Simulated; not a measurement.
# KYS2, a composed functional: a self-consistent calculation at fixed positions

Program: an electronic-structure code (development build), plane waves with its own PAW datasets. The cell is a known structure type with other elements put in, at an estimated volume. It was generated, and needn't be a real material.

## Input

Lengths are in Å, energies in eV and positions fractional. Keys for the starting density, mixing and convergence are left out.

```yaml
crystal:
  lattice:
    - [1.997348, 3.459506, 0.0]
    - [-1.997348, 3.459506, 0.0]
    - [-1.997348, 1.153165, 7.230057]
  atoms:
    - { symbol: K, position: [0.0, 0.0, 0.0] }
    - { symbol: "Y", position: [0.5, 0.0, 0.5] }
    - { symbol: S, position: [0.2345, 0.531, 0.7035] }
    - { symbol: S, position: [0.7655, 0.469, 0.2965] }
kpoints:
  mp_grid: { grid: [3, 4, 2], shift: [0, 0, 0] }
magnetization:
  spin_polarized: false
scf:
  occupations: { method: fermi_dirac }
hamiltonian:
  pseudopotentials: { kind: paw }
  xc: { exchange: pbe, correlation: pbe, exx: { coeff: 0.168 } }
basis:
  ecutwfc: 420
```

## Result

The hybrid ran on the mesh above. Its free energy and density were then corrected to a 5×6×3 mesh, by adding the change that a PBE run showed between the two meshes.

- Free energy: -7201.7751 eV per cell, -1800.4438 eV per atom (its zero depends on the PAW datasets)
- Valence electrons: 32
- k-points at the start of the run: 14
- Spin: not polarised

Electrons near each atom are the smooth valence density's integral over a sphere (radii in Å: K 1.40, Y 1.40, S 1.32). The spheres may overlap, only waves up to 11 Å⁻¹ are summed, and the values aren't ionic charges.

| Atom | Electrons |
|---|---|
| K 1 | 7.87 |
| Y 2 | 8.81 |
| S 3 | 5.44 |
| S 4 | 5.44 |

Long-wave Fourier components of the smooth valence density, as its integral over the cell times exp(-iG·r), in electrons:

| h k l | d, Å | Re | Im |
|---|---|---|---|
| 0 0 1 | 7.230 | -4.52 | 0.00 |
| 0 0 2 | 3.615 | 6.19 | 0.00 |
| 1 0 0 | 3.416 | 0.36 | 0.00 |
| 1 1 0 | 3.416 | 0.36 | 0.00 |
| 0 1 1 | 3.416 | 0.36 | 0.00 |
| 0 1 0 | 3.296 | 5.05 | 0.00 |
| 1 0 -1 | 3.296 | 5.05 | 0.00 |
| 1 1 1 | 3.296 | 5.05 | 0.00 |
| 1 0 1 | 2.917 | 14.7 | 0.00 |
| 1 1 -1 | 2.917 | 14.7 | 0.00 |
| 0 1 2 | 2.917 | 14.8 | 0.00 |
| 0 1 -1 | 2.705 | 2.02 | 0.00 |
| 1 0 -2 | 2.705 | 2.03 | 0.00 |
| 1 1 2 | 2.705 | 2.03 | 0.00 |

This state isn't known to be the ground state.
